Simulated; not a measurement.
# Rh8Ba4B8, a composed functional: a self-consistent calculation at fixed positions

Program: an electronic-structure code (development build), plane waves with its own PAW datasets. The cell is disordered. It was generated, and needn't be a real material.

## Input

Lengths are in Å, energies in eV and positions fractional. Keys for the starting density, mixing and convergence are left out.

```yaml
crystal:
  lattice:
    - [7.70878, -0.330703, -1.186159]
    - [0.46758, 7.45223, 1.392267]
    - [0.414604, 0.368372, 6.213915]
  atoms:
    - { symbol: Rh, position: [0.280487, 0.911051, 0.567992] }
    - { symbol: Rh, position: [0.303535, 0.690964, 0.307711] }
    - { symbol: Rh, position: [0.507515, 0.324044, 0.254032] }
    - { symbol: Rh, position: [0.054124, 0.611111, 0.570074] }
    - { symbol: Rh, position: [0.953074, 0.263913, 0.834843] }
    - { symbol: Rh, position: [0.214514, 0.353463, 0.451666] }
    - { symbol: Rh, position: [0.728483, 0.676822, 0.668748] }
    - { symbol: Rh, position: [0.175132, 0.452417, 0.023962] }
    - { symbol: Ba, position: [0.343611, 0.140092, 0.907191] }
    - { symbol: Ba, position: [0.87189, 0.166918, 0.389046] }
    - { symbol: Ba, position: [0.65458, 0.833557, 0.176481] }
    - { symbol: Ba, position: [0.022564, 0.82804, 0.917664] }
    - { symbol: B, position: [0.356307, 0.615623, 0.728545] }
    - { symbol: B, position: [0.579386, 0.948786, 0.537789] }
    - { symbol: B, position: [0.126593, 0.006, 0.232613] }
    - { symbol: B, position: [0.839746, 0.528591, 0.200496] }
    - { symbol: B, position: [0.756194, 0.428157, 0.95582] }
    - { symbol: B, position: [0.619372, 0.239215, 0.674874] }
    - { symbol: B, position: [0.47636, 0.45797, 0.589142] }
    - { symbol: B, position: [0.682319, 0.491323, 0.433336] }
kpoints:
  mp_grid: { grid: [3, 3, 3], shift: [0.0, 0.5, 0.0] }
magnetization:
  spin_polarized: false
scf:
  occupations: { method: methfessel_paxton, width: 0.2149 }
  lower_state_search: "off"
hamiltonian:
  pseudopotentials: { kind: paw }
  xc: { exchange: b88, correlation: lyp }
basis:
  ecutwfc: 420
```

## Result

- Free energy: -76447.9255 eV per cell, -3822.3963 eV per atom (its zero depends on the PAW datasets)
- Energy extrapolated to zero smearing: -76447.9308 eV per cell
- Valence electrons: 200
- k-points at the start of the run: 14
- Spin: not polarised

Electrons near each atom are the smooth valence density's integral over a sphere (radii in Å: Rh 1.40, Ba 1.40, B 1.15). The spheres may overlap, only waves up to 11 Å⁻¹ are summed, and the values aren't ionic charges.

| Atom | Electrons |
|---|---|
| Rh 1 | 16.26 |
| Rh 2 | 16.22 |
| Rh 3 | 16.07 |
| Rh 4 | 16.11 |
| Rh 5 | 16.13 |
| Rh 6 | 16.24 |
| Rh 7 | 16.25 |
| Rh 8 | 16.15 |
| Ba 9 | 7.58 |
| Ba 10 | 7.57 |
| Ba 11 | 7.54 |
| Ba 12 | 7.57 |
| B 13 | 2.44 |
| B 14 | 2.37 |
| B 15 | 2.41 |
| B 16 | 2.57 |
| B 17 | 2.48 |
| B 18 | 2.43 |
| B 19 | 2.74 |
| B 20 | 2.74 |

Long-wave Fourier components of the smooth valence density, as its integral over the cell times exp(-iG·r), in electrons:

| h k l | d, Å | Re | Im |
|---|---|---|---|
| 1 0 0 | 7.775 | 12.9 | -33.4 |
| 0 1 0 | 7.364 | -33.9 | -0.50 |
| 0 0 1 | 6.025 | -26.8 | 0.63 |
| 1 1 0 | 5.383 | -10.2 | 4.79 |
| 0 1 1 | 5.349 | -5.05 | -12.5 |
| 1 -1 0 | 5.311 | -8.74 | 8.61 |
| 1 0 -1 | 4.982 | 21.4 | -15.5 |
| 1 0 1 | 4.570 | -6.97 | 35.8 |
| 1 -1 -1 | 4.556 | -1.50 | 11.1 |
| 1 1 1 | 4.271 | 21.5 | -15.3 |
| 0 1 -1 | 4.188 | 9.35 | -24.4 |
| 2 0 0 | 3.888 | -20.5 | -7.52 |
| 1 1 -1 | 3.799 | -25.8 | 21.0 |
| 0 2 0 | 3.682 | -22.6 | 11.6 |

This state isn't known to be the ground state.
